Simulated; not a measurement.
# Hg2P2O8F2, a composed functional: a self-consistent calculation at fixed positions

Program: an electronic-structure code (development build), plane waves with its own PAW datasets. The cell is a known structure type with other elements put in, at an estimated volume. It was generated, and needn't be a real material.

## Input

Lengths are in Å, energies in eV and positions fractional. Keys for the starting density, mixing and convergence are left out.

```yaml
crystal:
  lattice:
    - [4.54279, 0.0, 0.0]
    - [0.0, 4.54279, 0.0]
    - [0.0, 0.0, 7.960413]
  atoms:
    - { symbol: Hg, position: [0.5, 0.0, 0.16122] }
    - { symbol: Hg, position: [0.0, 0.5, 0.83878] }
    - { symbol: P, position: [0.0, 0.5, 0.2596] }
    - { symbol: P, position: [0.5, 0.0, 0.7404] }
    - { symbol: O, position: [0.1845, 0.3155, 0.1388] }
    - { symbol: O, position: [0.3155, 0.8155, 0.8612] }
    - { symbol: O, position: [0.8155, 0.6845, 0.1388] }
    - { symbol: O, position: [0.6845, 0.1845, 0.8612] }
    - { symbol: O, position: [0.196, 0.696, 0.3699] }
    - { symbol: O, position: [0.696, 0.804, 0.6301] }
    - { symbol: O, position: [0.804, 0.304, 0.3699] }
    - { symbol: O, position: [0.304, 0.196, 0.6301] }
    - { symbol: F, position: [0.5, 0.5, 0.5] }
    - { symbol: F, position: [0.0, 0.0, 0.5] }
kpoints:
  mp_grid: { grid: [4, 4, 3], shift: [0.0, 0.0, 0.0] }
magnetization:
  spin_polarized: false
scf:
  occupations: { method: fermi_dirac }
  lower_state_search: "off"
hamiltonian:
  pseudopotentials: { kind: paw }
  xc: { exchange: r2scan, correlation: pbe }
basis:
  ecutwfc: 500
```

## Result

- Free energy: -35323.1784 eV per cell, -2523.0842 eV per atom (its zero depends on the PAW datasets)
- Energy extrapolated to zero smearing: -35323.0454 eV per cell
- Valence electrons: 112
- k-points at the start of the run: 12
- Spin: not polarised

Electrons near each atom are the smooth valence density's integral over a sphere (radii in Å: Hg 1.40, P 1.39, O 0.95, F 0.96). The spheres may overlap, only waves up to 11 Å⁻¹ are summed, and the values aren't ionic charges.

| Atom | Electrons |
|---|---|
| Hg 1 | 18.57 |
| Hg 2 | 18.57 |
| P 3 | 9.91 |
| P 4 | 9.91 |
| O 5 | 5.96 |
| O 6 | 5.96 |
| O 7 | 5.96 |
| O 8 | 5.96 |
| O 9 | 5.78 |
| O 10 | 5.78 |
| O 11 | 5.78 |
| O 12 | 5.78 |
| F 13 | 6.51 |
| F 14 | 6.51 |

Long-wave Fourier components of the smooth valence density, as its integral over the cell times exp(-iG·r), in electrons:

| h k l | d, Å | Re | Im |
|---|---|---|---|
| 0 0 1 | 7.960 | 4.54 | 0.00 |
| 0 0 2 | 3.980 | -10.7 | 0.00 |
| 0 1 1 | 3.946 | 0.00 | -9.23 |
| 0 1 -1 | 3.946 | 0.00 | 9.23 |
| 1 0 1 | 3.946 | 0.00 | 9.23 |
| 1 0 -1 | 3.946 | 0.00 | -9.23 |
| 1 1 0 | 3.212 | -23.7 | 0.00 |
| 1 -1 0 | 3.212 | -23.7 | 0.00 |
| 0 1 2 | 2.994 | 0.00 | -21.5 |
| 0 1 -2 | 2.994 | 0.00 | 21.5 |
| 1 0 2 | 2.994 | 0.00 | 21.5 |
| 1 0 -2 | 2.994 | 0.00 | -21.5 |
| 1 1 1 | 2.979 | -24.1 | -0.09 |
| 1 1 -1 | 2.979 | -24.1 | 0.09 |

This state isn't known to be the ground state.
